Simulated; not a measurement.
# As2Cu6Se6, r2SCAN: a self-consistent calculation at fixed positions

Program: an electronic-structure code (development build), plane waves with its own PAW datasets. The cell is a known structure type with other elements put in, then strained and with its atoms displaced. It was generated, and needn't be a real material.

## Input

Lengths are in Å, energies in eV and positions fractional. Keys for the starting density, mixing and convergence are left out.

```yaml
crystal:
  lattice:
    - [5.285664, 3.099851, 2.754226]
    - [-5.272379, 3.177553, 2.641713]
    - [0.073935, -6.28584, 2.707394]
  atoms:
    - { symbol: As, position: [0.969892, 0.998532, 0.020412] }
    - { symbol: As, position: [0.490899, 0.492859, 0.481539] }
    - { symbol: Cu, position: [0.479346, 0.298053, 0.907539] }
    - { symbol: Cu, position: [0.923666, 0.486943, 0.261946] }
    - { symbol: Cu, position: [0.294462, 0.927284, 0.496478] }
    - { symbol: Cu, position: [0.392253, 0.776126, 0.977619] }
    - { symbol: Cu, position: [0.795344, 0.978883, 0.415744] }
    - { symbol: Cu, position: [0.969, 0.397885, 0.773494] }
    - { symbol: Se, position: [0.590245, 0.254997, 0.269189] }
    - { symbol: Se, position: [0.281183, 0.594621, 0.256045] }
    - { symbol: Se, position: [0.246158, 0.268731, 0.573488] }
    - { symbol: Se, position: [0.763273, 0.737474, 0.076346] }
    - { symbol: Se, position: [0.75554, 0.071817, 0.761007] }
    - { symbol: Se, position: [0.085128, 0.788288, 0.760952] }
kpoints:
  mp_grid: { grid: [3, 3, 3], shift: [0.0, 0.0, 0.5] }
magnetization:
  spin_polarized: false
scf:
  occupations: { method: fermi_dirac }
  lower_state_search: "off"
hamiltonian:
  pseudopotentials: { kind: paw }
  xc: r2scan
basis:
  ecutwfc: 500
```

## Result

- Free energy: -82384.0194 eV per cell, -5884.5728 eV per atom (its zero depends on the PAW datasets)
- Energy extrapolated to zero smearing: -82384.0188 eV per cell
- Valence electrons: 240
- k-points at the start of the run: 14
- Spin: not polarised

Electrons near each atom are the smooth valence density's integral over a sphere (radii in Å: As 1.40, Cu 1.40, Se 1.40). The spheres may overlap, only waves up to 11 Å⁻¹ are summed, and the values aren't ionic charges.

| Atom | Electrons |
|---|---|
| As 1 | 14.49 |
| As 2 | 14.57 |
| Cu 3 | 18.35 |
| Cu 4 | 18.41 |
| Cu 5 | 18.50 |
| Cu 6 | 18.46 |
| Cu 7 | 18.42 |
| Cu 8 | 18.38 |
| Se 9 | 15.28 |
| Se 10 | 15.35 |
| Se 11 | 15.24 |
| Se 12 | 15.38 |
| Se 13 | 15.32 |
| Se 14 | 15.21 |

Long-wave Fourier components of the smooth valence density, as its integral over the cell times exp(-iG·r), in electrons:

| h k l | d, Å | Re | Im |
|---|---|---|---|
| 0 0 1 | 6.149 | 0.17 | -0.66 |
| 1 0 0 | 6.121 | 1.09 | 0.52 |
| 0 1 0 | 6.041 | 0.45 | -0.37 |
| 0 1 -1 | 5.433 | -20.7 | -0.11 |
| 1 0 -1 | 5.365 | -12.5 | 3.45 |
| 1 -1 0 | 5.278 | -10.8 | 2.01 |
| 1 1 -1 | 4.070 | 1.10 | -0.11 |
| 1 -1 1 | 4.057 | -1.61 | -2.60 |
| 1 -1 -1 | 3.955 | -2.68 | -0.50 |
| 1 0 1 | 3.739 | 15.1 | 26.9 |
| 1 1 0 | 3.719 | 19.3 | 24.4 |
| 0 1 1 | 3.680 | 8.75 | 33.2 |
| 0 1 -2 | 3.275 | 31.8 | 21.9 |
| 1 0 -2 | 3.233 | -34.8 | -12.0 |

This state isn't known to be the ground state.
